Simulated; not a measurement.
# Se4Na4K4, PBE: a self-consistent calculation at fixed positions

Program: an electronic-structure code (development build), plane waves with its own PAW datasets. The cell is disordered. It was generated, and needn't be a real material.

## Input

Lengths are in Å, energies in eV and positions fractional. Keys for the starting density, mixing and convergence are left out.

```yaml
crystal:
  lattice:
    - [7.35705, 0.36949, 1.202461]
    - [0.187246, 6.571969, 0.465721]
    - [1.186462, 0.329531, 7.482317]
  atoms:
    - { symbol: Se, position: [0.856254, 0.195232, 0.881178] }
    - { symbol: Se, position: [0.897729, 0.738316, 0.647295] }
    - { symbol: Se, position: [0.167993, 0.351318, 0.68902] }
    - { symbol: Se, position: [0.153642, 0.959875, 0.72243] }
    - { symbol: Na, position: [0.258387, 0.752304, 0.389367] }
    - { symbol: Na, position: [0.933187, 0.945224, 0.245153] }
    - { symbol: Na, position: [0.0036, 0.615626, 0.969432] }
    - { symbol: Na, position: [0.550324, 0.69188, 0.597563] }
    - { symbol: K, position: [0.494816, 0.15619, 0.395378] }
    - { symbol: K, position: [0.964801, 0.390969, 0.394414] }
    - { symbol: K, position: [0.453618, 0.086669, 0.878795] }
    - { symbol: K, position: [0.553013, 0.545977, 0.02514] }
kpoints:
  mp_grid: { grid: [3, 3, 3], shift: [0.5, 0.5, 0.5] }
magnetization:
  spin_polarized: false
scf:
  occupations: { method: fermi_dirac }
  lower_state_search: "off"
hamiltonian:
  pseudopotentials: { kind: paw }
  xc: pbe
basis:
  ecutwfc: 420
```

## Result

- Free energy: -33975.0657 eV per cell, -2831.2555 eV per atom (its zero depends on the PAW datasets)
- Energy extrapolated to zero smearing: -33974.9911 eV per cell
- Valence electrons: 136
- k-points at the start of the run: 14
- Spin: not polarised

Electrons near each atom are the smooth valence density's integral over a sphere (radii in Å: Se 1.40, Na 1.40, K 1.40). The spheres may overlap, only waves up to 11 Å⁻¹ are summed, and the values aren't ionic charges.

| Atom | Electrons |
|---|---|
| Se 1 | 15.00 |
| Se 2 | 15.02 |
| Se 3 | 15.03 |
| Se 4 | 15.03 |
| Na 5 | 8.35 |
| Na 6 | 8.26 |
| Na 7 | 8.33 |
| Na 8 | 8.31 |
| K 9 | 7.89 |
| K 10 | 7.89 |
| K 11 | 7.89 |
| K 12 | 7.87 |

Long-wave Fourier components of the smooth valence density, as the integral over the cell of the density times exp(-iG·r), in electrons:

| h k l | d, Å | Re | Im |
|---|---|---|---|
| 0 0 1 | 7.164 | -9.92 | 37.8 |
| 1 0 0 | 7.072 | 29.4 | -5.25 |
| 0 1 0 | 6.536 | 5.65 | 3.96 |
| 1 0 1 | 6.051 | 6.43 | 30.1 |
| 0 1 1 | 5.073 | 4.30 | -9.94 |
| 1 1 0 | 4.937 | -0.65 | -0.97 |
| 1 1 1 | 4.751 | 22.4 | -11.8 |
| 1 -1 0 | 4.674 | 1.77 | -6.49 |
| 0 1 -1 | 4.615 | -3.20 | -17.2 |
| 1 0 -1 | 4.400 | -7.96 | -2.07 |
| 1 -1 1 | 4.183 | -3.03 | 11.8 |
| 1 -1 -1 | 3.691 | -7.54 | -9.21 |
| 1 0 2 | 3.686 | -23.4 | 10.0 |
| 2 0 1 | 3.649 | 16.5 | -2.65 |

This state isn't known to be the ground state.
